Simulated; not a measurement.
# NaBr6YCs2, revPBE: a self-consistent calculation at fixed positions

Program: an electronic-structure code (development build), plane waves with its own PAW datasets. The cell is a crystal's, with a point defect. It was generated, and needn't be a real material.

## Input

Lengths are in Å, energies in eV and positions fractional. Keys for the starting density, mixing and convergence are left out.

```yaml
crystal:
  lattice:
    - [-0.009312, 5.977006, 5.816924]
    - [5.648567, 0.180947, 5.626665]
    - [5.810933, 5.949114, 0.01858]
  atoms:
    - { symbol: Na, position: [0.50506, 0.506963, 0.518383] }
    - { symbol: Br, position: [0.749632, 0.230587, 0.24709] }
    - { symbol: Br, position: [0.241872, 0.750774, 0.253875] }
    - { symbol: Br, position: [0.228435, 0.760469, 0.748279] }
    - { symbol: Br, position: [0.774732, 0.225129, 0.752088] }
    - { symbol: "Y", position: [0.249959, 0.227064, 0.773828] }
    - { symbol: Br, position: [0.754648, 0.737205, 0.273405] }
    - { symbol: Br, position: [0.989157, 0.976582, 0.037286] }
    - { symbol: Cs, position: [0.269555, 0.240597, 0.257339] }
    - { symbol: Cs, position: [0.751912, 0.738379, 0.743949] }
kpoints:
  mp_grid: { grid: [3, 3, 3], shift: [0.0, 0.5, 0.0] }
magnetization:
  spin_polarized: false
scf:
  occupations: { method: fermi_dirac, width: 0.0716 }
  lower_state_search: "off"
hamiltonian:
  pseudopotentials: { kind: paw }
  xc: revpbe
basis:
  ecutwfc: 420
```

## Result

- Free energy: -33429.5066 eV per cell, -3342.9507 eV per atom (its zero depends on the PAW datasets)
- Energy extrapolated to zero smearing: -33429.4354 eV per cell
- Valence electrons: 80
- k-points at the start of the run: 14
- Spin: not polarised

Electrons near each atom are the smooth valence density's integral over a sphere (radii in Å: Na 1.40, Br 1.40, Y 1.40, Cs 1.40). The spheres may overlap, only waves up to 11 Å⁻¹ are summed, and the values aren't ionic charges.

| Atom | Electrons |
|---|---|
| Na 1 | 8.32 |
| Br 2 | 6.03 |
| Br 3 | 6.03 |
| Br 4 | 6.03 |
| Br 5 | 6.03 |
| Y 6 | 8.65 |
| Br 7 | 6.12 |
| Br 8 | 6.04 |
| Cs 9 | 6.68 |
| Cs 10 | 6.68 |

Long-wave Fourier components of the smooth valence density, as its integral over the cell times exp(-iG·r), in electrons:

| h k l | d, Å | Re | Im |
|---|---|---|---|
| 1 0 0 | 6.752 | -0.98 | -1.99 |
| 1 1 1 | 6.732 | 0.28 | -1.21 |
| 0 0 1 | 6.709 | -2.72 | 2.33 |
| 0 1 0 | 6.460 | 0.22 | -1.31 |
| 1 0 1 | 5.868 | 14.5 | -1.66 |
| 0 1 1 | 5.731 | 14.7 | -2.75 |
| 1 1 0 | 5.708 | 9.43 | 0.35 |
| 2 1 1 | 4.169 | 9.57 | 0.37 |
| 1 1 2 | 4.157 | 14.3 | -6.58 |
| 1 0 -1 | 4.108 | 9.84 | -1.21 |
| 1 -1 0 | 4.045 | 14.8 | -2.22 |
| 0 1 -1 | 4.019 | 9.83 | -1.05 |
| 1 2 1 | 3.983 | 9.53 | -2.16 |
| 2 1 2 | 3.575 | -5.63 | -0.73 |

This state isn't known to be the ground state.
